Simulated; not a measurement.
# Pd2O4Ag4, LDA: a self-consistent calculation at fixed positions

Program: an electronic-structure code (development build), plane waves with its own PAW datasets. The cell is strained, with displaced atoms. It was generated, and needn't be a real material.

## Input

Lengths are in Å, energies in eV and positions fractional. Keys for the starting density, mixing and convergence are left out.

```yaml
crystal:
  lattice:
    - [-2.14165, 1.446145, 4.810545]
    - [4.472667, 0.056757, 0.069904]
    - [0.074959, 6.125966, -0.069253]
  atoms:
    - { symbol: Pd, position: [0.045422, 0.991855, 0.998683] }
    - { symbol: Pd, position: [0.00465, 0.998884, 0.507312] }
    - { symbol: O, position: [0.714488, 0.833788, 0.33254] }
    - { symbol: O, position: [0.747804, 0.882823, 0.800961] }
    - { symbol: O, position: [0.256865, 0.143047, 0.169057] }
    - { symbol: O, position: [0.259553, 0.137902, 0.691156] }
    - { symbol: Ag, position: [0.71815, 0.343202, 0.308141] }
    - { symbol: Ag, position: [0.7268, 0.367564, 0.802991] }
    - { symbol: Ag, position: [0.279779, 0.606296, 0.186116] }
    - { symbol: Ag, position: [0.297387, 0.622922, 0.662327] }
kpoints:
  mp_grid: { grid: [4, 5, 3], shift: [0.0, 0.5, 0.0] }
magnetization:
  spin_polarized: false
scf:
  occupations: { method: fermi_dirac }
  lower_state_search: "off"
hamiltonian:
  pseudopotentials: { kind: paw }
  xc: lda
basis:
  ecutwfc: 420
```

## Result

- Free energy: -45732.5408 eV per cell, -4573.2541 eV per atom (its zero depends on the PAW datasets)
- Energy extrapolated to zero smearing: -45732.5151 eV per cell
- Valence electrons: 136
- k-points at the start of the run: 31
- Spin: not polarised

Electrons near each atom are the smooth valence density's integral over a sphere (radii in Å: Pd 1.40, O 0.95, Ag 1.40). The spheres may overlap, only waves up to 11 Å⁻¹ are summed, and the values aren't ionic charges.

| Atom | Electrons |
|---|---|
| Pd 1 | 18.16 |
| Pd 2 | 17.84 |
| O 3 | 5.54 |
| O 4 | 5.60 |
| O 5 | 5.80 |
| O 6 | 5.69 |
| Ag 7 | 18.02 |
| Ag 8 | 18.02 |
| Ag 9 | 18.11 |
| Ag 10 | 18.07 |

Long-wave Fourier components of the smooth valence density, as its integral over the cell times exp(-iG·r), in electrons:

| h k l | d, Å | Re | Im |
|---|---|---|---|
| 0 0 1 | 5.880 | -3.06 | 0.67 |
| 1 0 0 | 4.860 | 14.4 | -4.21 |
| 1 0 1 | 4.399 | -0.25 | -2.62 |
| 0 1 0 | 4.111 | -0.46 | -3.04 |
| 1 -1 0 | 4.013 | 7.49 | -0.22 |
| 0 1 1 | 3.600 | 0.09 | 0.26 |
| 1 -1 1 | 3.485 | 2.11 | -4.17 |
| 1 0 -1 | 3.318 | 3.01 | -4.26 |
| 0 1 -1 | 3.178 | 1.60 | -3.83 |
| 1 -1 -1 | 3.167 | -1.04 | -7.81 |
| 0 0 2 | 2.940 | -21.6 | -5.21 |
| 1 0 2 | 2.901 | -18.0 | -7.73 |
| 1 1 1 | 2.679 | 0.50 | -1.82 |
| 1 1 0 | 2.664 | 46.3 | -0.96 |

This state isn't known to be the ground state.
